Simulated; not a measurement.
# Tl6Se12Al6, a composed functional: a self-consistent calculation at fixed positions

Program: an electronic-structure code (development build), plane waves with its own PAW datasets. The cell is a slab in vacuum. It was generated, and needn't be a real material.

## Input

Lengths are in Å, energies in eV and positions fractional. Keys for the starting density, mixing and convergence are left out.

```yaml
crystal:
  lattice:
    - [6.280097, 0.0, 0.0]
    - [3.138339, 5.706169, 0.0]
    - [0.0, 0.0, 33.01873272]
  atoms:
    - { symbol: Tl, position: [0.809068, 0.01288, 0.39466428] }
    - { symbol: Tl, position: [0.305188, 0.006784, 0.57873187] }
    - { symbol: Tl, position: [0.821838, 0.008429, 0.73905984] }
    - { symbol: Tl, position: [0.34039, 0.962411, 0.40493279] }
    - { symbol: Tl, position: [0.772135, 0.060008, 0.57471419] }
    - { symbol: Tl, position: [0.295549, 0.962889, 0.74257038] }
    - { symbol: Se, position: [0.261017, 0.503566, 0.37943905] }
    - { symbol: Se, position: [0.862062, 0.508403, 0.53943779] }
    - { symbol: Se, position: [0.308661, 0.439729, 0.70546154] }
    - { symbol: Se, position: [0.990525, 0.149606, 0.3091212] }
    - { symbol: Se, position: [0.457309, 0.209572, 0.47757198] }
    - { symbol: Se, position: [0.969924, 0.166417, 0.65981322] }
    - { symbol: Se, position: [0.297945, 0.524397, 0.25742963] }
    - { symbol: Se, position: [0.785114, 0.505182, 0.42623321] }
    - { symbol: Se, position: [0.233803, 0.540435, 0.6035451] }
    - { symbol: Se, position: [0.605824, 0.897308, 0.30932954] }
    - { symbol: Se, position: [0.096459, 0.824994, 0.48318792] }
    - { symbol: Se, position: [0.585508, 0.808725, 0.65698928] }
    - { symbol: Al, position: [0.523915, 0.488637, 0.31629281] }
    - { symbol: Al, position: [0.065971, 0.454085, 0.48332098] }
    - { symbol: Al, position: [0.544026, 0.475649, 0.66535844] }
    - { symbol: Al, position: [0.069216, 0.519636, 0.30262402] }
    - { symbol: Al, position: [0.555471, 0.518953, 0.47956334] }
    - { symbol: Al, position: [0.02647, 0.497065, 0.65166228] }
kpoints:
  mp_grid: { grid: [3, 3, 1], shift: [0.0, 0.0, 0.0] }
magnetization:
  spin_polarized: false
scf:
  occupations: { method: fermi_dirac, width: 0.014 }
  lower_state_search: "off"
hamiltonian:
  pseudopotentials: { kind: paw }
  xc: { exchange: r2scan, correlation: pbe }
efield:
  axis: 3
  dipole_correction: true
basis:
  ecutwfc: 500
```

## Result

- Free energy: -137727.3829 eV per cell, -5738.6410 eV per atom (its zero depends on the PAW datasets)
- Energy extrapolated to zero smearing: -137727.3788 eV per cell
- Valence electrons: 288
- k-points at the start of the run: 5
- Spin: not polarised

Electrons near each atom are the smooth valence density's integral over a sphere (radii in Å: Tl 1.40, Se 1.40, Al 1.40). The spheres may overlap, only waves up to 11 Å⁻¹ are summed, and the values aren't ionic charges.

| Atom | Electrons |
|---|---|
| Tl 1 | 11.18 |
| Tl 2 | 11.18 |
| Tl 3 | 11.22 |
| Tl 4 | 11.19 |
| Tl 5 | 11.16 |
| Tl 6 | 11.21 |
| Se 7 | 14.96 |
| Se 8 | 15.19 |
| Se 9 | 15.36 |
| Se 10 | 14.86 |
| Se 11 | 15.27 |
| Se 12 | 15.19 |
| Se 13 | 15.25 |
| Se 14 | 15.20 |
| Se 15 | 15.21 |
| Se 16 | 14.82 |
| Se 17 | 15.05 |
| Se 18 | 15.17 |
| Al 19 | 1.83 |
| Al 20 | 2.57 |
| Al 21 | 2.54 |
| Al 22 | 2.17 |
| Al 23 | 2.15 |
| Al 24 | 2.47 |

Long-wave Fourier components of the smooth valence density, as its integral over the cell times exp(-iG·r), in electrons:

| h k l | d, Å | Re | Im |
|---|---|---|---|
| 0 0 1 | 33.019 | -176 | 9.25 |
| 0 0 2 | 16.509 | -10.0 | -0.69 |
| 0 0 3 | 11.006 | 58.5 | -11.8 |
| 0 0 4 | 8.255 | 3.72 | 11.2 |
| 0 0 5 | 6.604 | -22.1 | -6.82 |
| 0 1 0 | 5.706 | 10.0 | -2.31 |
| 0 1 1 | 5.623 | 1.40 | 16.1 |
| 0 1 -1 | 5.623 | -3.56 | -13.6 |
| 0 0 6 | 5.503 | -20.2 | 7.78 |
| 1 0 0 | 5.503 | 3.65 | -22.3 |
| 1 1 0 | 5.501 | 1.49 | 17.9 |
| 1 0 1 | 5.428 | -5.14 | 7.37 |
| 1 0 -1 | 5.428 | -8.89 | 2.24 |
| 1 1 1 | 5.426 | 13.2 | -6.73 |

This state isn't known to be the ground state.
